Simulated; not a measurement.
# B2Na2Ge4K4, r2SCAN: a self-consistent calculation at fixed positions

Program: an electronic-structure code (development build), plane waves with its own PAW datasets. The cell is a known structure type with other elements put in, then strained and with its atoms displaced. It was generated, and needn't be a real material.

## Input

Lengths are in Å, energies in eV and positions fractional. Keys for the starting density, mixing and convergence are left out.

```yaml
crystal:
  lattice:
    - [-0.086161, 5.083068, -0.070899]
    - [6.070653, -2.649697, 0.078079]
    - [-0.174674, 2.689604, -10.480544]
  atoms:
    - { symbol: B, position: [0.500196, 0.006625, 0.99859] }
    - { symbol: Na, position: [0.288082, 0.450353, 0.862392] }
    - { symbol: Na, position: [0.700519, 0.536857, 0.132986] }
    - { symbol: Ge, position: [0.462637, 0.311141, 0.376025] }
    - { symbol: Ge, position: [0.534975, 0.689311, 0.625021] }
    - { symbol: K, position: [0.015892, 0.857693, 0.818656] }
    - { symbol: K, position: [0.978339, 0.143954, 0.178052] }
    - { symbol: B, position: [0.499501, 0.49498, 0.499786] }
    - { symbol: Ge, position: [0.353658, 0.761371, 0.090493] }
    - { symbol: Ge, position: [0.661562, 0.231162, 0.912613] }
    - { symbol: K, position: [0.167498, 0.770447, 0.41128] }
    - { symbol: K, position: [0.830786, 0.243023, 0.583292] }
kpoints:
  mp_grid: { grid: [4, 3, 2], shift: [0.5, 0.0, 0.5] }
magnetization:
  spin_polarized: false
scf:
  occupations: { method: cold, width: 0.2597 }
  lower_state_search: "off"
hamiltonian:
  pseudopotentials: { kind: paw }
  xc: r2scan
basis:
  ecutwfc: 500
```

## Result

- Free energy: -26667.7227 eV per cell, -2222.3102 eV per atom (its zero depends on the PAW datasets)
- Energy extrapolated to zero smearing: -26667.7112 eV per cell
- Valence electrons: 116
- k-points at the start of the run: 12
- Spin: not polarised

Electrons near each atom are the smooth valence density's integral over a sphere (radii in Å: B 1.15, Na 1.40, Ge 1.40, K 1.40). The spheres may overlap, only waves up to 11 Å⁻¹ are summed, and the values aren't ionic charges.

| Atom | Electrons |
|---|---|
| B 1 | 3.47 |
| Na 2 | 8.31 |
| Na 3 | 8.31 |
| Ge 4 | 13.39 |
| Ge 5 | 13.30 |
| K 6 | 7.83 |
| K 7 | 7.84 |
| B 8 | 3.49 |
| Ge 9 | 13.23 |
| Ge 10 | 13.47 |
| K 11 | 7.87 |
| K 12 | 7.86 |

Long-wave Fourier components of the smooth valence density, as its integral over the cell times exp(-iG·r), in electrons:

| h k l | d, Å | Re | Im |
|---|---|---|---|
| 0 0 1 | 10.441 | 7.96 | -0.14 |
| 0 1 0 | 6.024 | -12.2 | -0.86 |
| 0 1 -1 | 5.261 | 8.86 | -0.45 |
| 0 0 2 | 5.221 | 11.3 | -0.17 |
| 0 1 1 | 5.176 | 3.22 | -0.32 |
| 1 -1 1 | 4.655 | -24.9 | 1.48 |
| 1 -1 0 | 4.589 | -3.26 | 1.02 |
| 1 0 1 | 4.532 | -5.41 | 1.68 |
| 1 0 0 | 4.497 | -25.1 | 0.62 |
| 0 1 -2 | 3.983 | -28.1 | -2.08 |
| 1 -1 2 | 3.979 | 11.8 | -0.32 |
| 0 1 2 | 3.909 | 24.5 | 0.07 |
| 1 0 2 | 3.884 | -0.81 | 2.58 |
| 1 -1 -1 | 3.858 | -2.24 | 1.45 |

This state isn't known to be the ground state.
